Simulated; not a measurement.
# SmCd2, PBE: a self-consistent calculation at fixed positions

Program: an electronic-structure code (development build), plane waves with its own PAW datasets. The cell matches entry 1524583 of the Crystallography Open Database, at 1.026 times its volume per atom.

## Input

Lengths are in Å, energies in eV and positions fractional. Keys for the starting density, mixing and convergence are left out.

```yaml
crystal:
  lattice:
    - [2.510616, 4.348514, 0.0]
    - [-2.510616, 4.348514, 0.0]
    - [0.0, 0.0, 3.487331]
  atoms:
    - { symbol: Sm, position: [0.0, 0.0, 0.0] }
    - { symbol: Cd, position: [0.3333, 0.3334, 0.43] }
    - { symbol: Cd, position: [0.6667, 0.6666, 0.57] }
kpoints:
  mp_grid: { grid: [4, 4, 5], shift: [0.0, 0.0, 0.5] }
magnetization:
  spin_polarized: false
scf:
  occupations: { method: fermi_dirac }
  lower_state_search: "off"
hamiltonian:
  pseudopotentials: { kind: paw }
  xc: pbe
basis:
  ecutwfc: 420
```

## Result

- Free energy: -24749.8591 eV per cell, -8249.9530 eV per atom (its zero depends on the PAW datasets)
- Energy extrapolated to zero smearing: -24749.4514 eV per cell
- Valence electrons: 56
- k-points at the start of the run: 27
- Spin: not polarised

Electrons near each atom are the smooth valence density's integral over a sphere (radii in Å: Sm 1.40, Cd 1.40). The spheres may overlap, only waves up to 11 Å⁻¹ are summed, and the values aren't ionic charges.

| Atom | Electrons |
|---|---|
| Sm 1 | 13.70 |
| Cd 2 | 18.80 |
| Cd 3 | 18.80 |

Long-wave Fourier components of the smooth valence density, as its integral over the cell times exp(-iG·r), in electrons:

| h k l | d, Å | Re | Im |
|---|---|---|---|
| 0 1 0 | 4.348 | -4.85 | 0.00 |
| 1 0 0 | 4.348 | -4.84 | 0.00 |
| 1 1 0 | 4.348 | -4.84 | 0.00 |
| 0 0 1 | 3.487 | -16.9 | 0.00 |
| 0 1 1 | 2.720 | 9.93 | 0.00 |
| 0 1 -1 | 2.720 | 28.4 | 0.00 |
| 1 0 1 | 2.720 | 9.91 | 0.00 |
| 1 0 -1 | 2.720 | 28.4 | 0.00 |
| 1 1 1 | 2.720 | 28.4 | 0.00 |
| 1 1 -1 | 2.720 | 9.91 | 0.00 |
| 1 2 0 | 2.511 | 30.5 | 0.00 |
| 1 -1 0 | 2.511 | 30.5 | 0.00 |
| 2 1 0 | 2.511 | 30.5 | 0.00 |
| 0 2 0 | 2.174 | -4.19 | 0.00 |

This state isn't known to be the ground state.
